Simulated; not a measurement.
# Mo4Se4Te4GaAs, r2SCAN: a self-consistent calculation at fixed positions

Program: an electronic-structure code (development build), plane waves with its own PAW datasets. The cell is a crystal's, with a point defect. It was generated, and needn't be a real material.

## Input

Lengths are in Å, energies in eV and positions fractional. Keys for the starting density, mixing and convergence are left out.

```yaml
crystal:
  lattice:
    - [-0.002779, 5.289968, 5.29367]
    - [5.301302, 0.001885, 5.289007]
    - [5.302779, 5.286782, 0.000408]
  atoms:
    - { symbol: Mo, position: [0.391133, 0.409736, 0.362818] }
    - { symbol: Mo, position: [0.803243, 0.387141, 0.43934] }
    - { symbol: Mo, position: [0.385555, 0.375122, 0.815058] }
    - { symbol: Mo, position: [0.377739, 0.776661, 0.399421] }
    - { symbol: Se, position: [0.63989, 0.626114, 0.638229] }
    - { symbol: Se, position: [0.08764, 0.659532, 0.627729] }
    - { symbol: Se, position: [0.623462, 0.638971, 0.105514] }
    - { symbol: Se, position: [0.628077, 0.092723, 0.634598] }
    - { symbol: Te, position: [0.145317, 0.150724, 0.13092] }
    - { symbol: Te, position: [0.603139, 0.109283, 0.13473] }
    - { symbol: Te, position: [0.131018, 0.147725, 0.568682] }
    - { symbol: Te, position: [0.131887, 0.604329, 0.160265] }
    - { symbol: Ga, position: [0.982325, 0.975106, 0.043846] }
    - { symbol: As, position: [0.797006, 0.415537, 0.880641] }
kpoints:
  mp_grid: { grid: [3, 3, 3], shift: [0.5, 0.0, 0.0] }
magnetization:
  spin_polarized: false
scf:
  occupations: { method: fermi_dirac, width: 0.0232 }
  lower_state_search: "off"
hamiltonian:
  pseudopotentials: { kind: paw }
  xc: r2scan
basis:
  ecutwfc: 500
```

## Result

- Free energy: -78414.2923 eV per cell, -5601.0209 eV per atom (its zero depends on the PAW datasets)
- Energy extrapolated to zero smearing: -78414.2834 eV per cell
- Valence electrons: 212
- k-points at the start of the run: 14
- Spin: not polarised

Electrons near each atom are the smooth valence density's integral over a sphere (radii in Å: Mo 1.40, Se 1.40, Te 1.40, Ga 1.40, As 1.40). The spheres may overlap, only waves up to 11 Å⁻¹ are summed, and the values aren't ionic charges.

| Atom | Electrons |
|---|---|
| Mo 1 | 12.82 |
| Mo 2 | 12.81 |
| Mo 3 | 12.69 |
| Mo 4 | 12.90 |
| Se 5 | 15.49 |
| Se 6 | 15.29 |
| Se 7 | 15.38 |
| Se 8 | 15.10 |
| Te 9 | 14.35 |
| Te 10 | 14.38 |
| Te 11 | 14.30 |
| Te 12 | 14.48 |
| Ga 13 | 12.56 |
| As 14 | 14.39 |

Long-wave Fourier components of the smooth valence density, as its integral over the cell times exp(-iG·r), in electrons:

| h k l | d, Å | Re | Im |
|---|---|---|---|
| 1 0 0 | 6.117 | -8.42 | 2.72 |
| 1 1 1 | 6.113 | -3.63 | 1.13 |
| 0 0 1 | 6.112 | -6.97 | -6.64 |
| 0 1 0 | 6.110 | -24.6 | -12.9 |
| 0 1 1 | 5.303 | 13.1 | -12.8 |
| 1 1 0 | 5.291 | 13.2 | -7.08 |
| 1 0 1 | 5.287 | -7.34 | 9.83 |
| 1 0 -1 | 3.747 | 24.4 | 7.72 |
| 1 -1 0 | 3.745 | 6.17 | -6.24 |
| 1 2 1 | 3.744 | 5.41 | 3.70 |
| 1 1 2 | 3.744 | 23.9 | -9.08 |
| 2 1 1 | 3.742 | 21.0 | 17.2 |
| 0 1 -1 | 3.738 | 2.63 | 3.53 |
| 1 -1 -1 | 3.198 | 3.90 | -2.05 |

This state isn't known to be the ground state.
